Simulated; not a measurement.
# Si4Ti4Pd4, a composed functional: a self-consistent calculation at fixed positions

Program: an electronic-structure code (development build), plane waves with its own PAW datasets. The cell is a known structure type with other elements put in, at an estimated volume. It was generated, and needn't be a real material.

## Input

Lengths are in Å, energies in eV and positions fractional. Keys for the starting density, mixing and convergence are left out.

```yaml
crystal:
  lattice:
    - [6.241264, 0.0, 0.0]
    - [0.0, 3.700539, 0.0]
    - [0.0, 0.0, 7.153295]
  atoms:
    - { symbol: Si, position: [0.7573, 0.25, 0.6223] }
    - { symbol: Si, position: [0.7427, 0.75, 0.1223] }
    - { symbol: Si, position: [0.2573, 0.25, 0.8777] }
    - { symbol: Si, position: [0.2427, 0.75, 0.3777] }
    - { symbol: Ti, position: [0.0257, 0.25, 0.1779] }
    - { symbol: Ti, position: [0.4743, 0.75, 0.6779] }
    - { symbol: Ti, position: [0.5257, 0.25, 0.3221] }
    - { symbol: Ti, position: [0.9743, 0.75, 0.8221] }
    - { symbol: Pd, position: [0.1448, 0.25, 0.5631] }
    - { symbol: Pd, position: [0.3552, 0.75, 0.0631] }
    - { symbol: Pd, position: [0.6448, 0.25, 0.9369] }
    - { symbol: Pd, position: [0.8552, 0.75, 0.4369] }
kpoints:
  mp_grid: { grid: [3, 5, 3], shift: [0.5, 0.5, 0.5] }
magnetization:
  spin_polarized: false
scf:
  occupations: { method: fermi_dirac }
  lower_state_search: "off"
hamiltonian:
  pseudopotentials: { kind: paw }
  xc: { exchange: r2scan, correlation: pbe }
basis:
  ecutwfc: 500
```

## Result

- Free energy: -40523.8335 eV per cell, -3376.9861 eV per atom (its zero depends on the PAW datasets)
- Energy extrapolated to zero smearing: -40523.7881 eV per cell
- Valence electrons: 136
- k-points at the start of the run: 12
- Spin: not polarised

Electrons near each atom are the smooth valence density's integral over a sphere (radii in Å: Si 1.40, Ti 1.40, Pd 1.40). The spheres may overlap, only waves up to 11 Å⁻¹ are summed, and the values aren't ionic charges.

| Atom | Electrons |
|---|---|
| Si 1 | 4.14 |
| Si 2 | 4.14 |
| Si 3 | 4.14 |
| Si 4 | 4.14 |
| Ti 5 | 10.97 |
| Ti 6 | 10.97 |
| Ti 7 | 10.97 |
| Ti 8 | 10.97 |
| Pd 9 | 17.89 |
| Pd 10 | 17.89 |
| Pd 11 | 17.89 |
| Pd 12 | 17.89 |

Long-wave Fourier components of the smooth valence density, as its integral over the cell times exp(-iG·r), in electrons:

| h k l | d, Å | Re | Im |
|---|---|---|---|
| 1 0 1 | 4.703 | -17.5 | 0.00 |
| 1 0 -1 | 4.703 | -17.5 | 0.00 |
| 0 0 2 | 3.577 | 16.8 | 0.00 |
| 0 1 1 | 3.287 | -4.82 | 0.00 |
| 0 1 -1 | 3.287 | 4.82 | 0.00 |
| 2 0 0 | 3.121 | 11.7 | 0.00 |
| 1 0 2 | 3.103 | -25.7 | 0.00 |
| 1 0 -2 | 3.103 | 25.7 | 0.00 |
| 1 1 1 | 2.908 | 28.2 | 0.00 |
| 1 1 -1 | 2.908 | 28.2 | 0.00 |
| 1 -1 1 | 2.908 | -28.2 | 0.00 |
| 1 -1 -1 | 2.908 | -28.2 | 0.00 |
| 2 0 1 | 2.860 | 8.61 | 0.00 |
| 2 0 -1 | 2.860 | -8.61 | 0.00 |

This state isn't known to be the ground state.
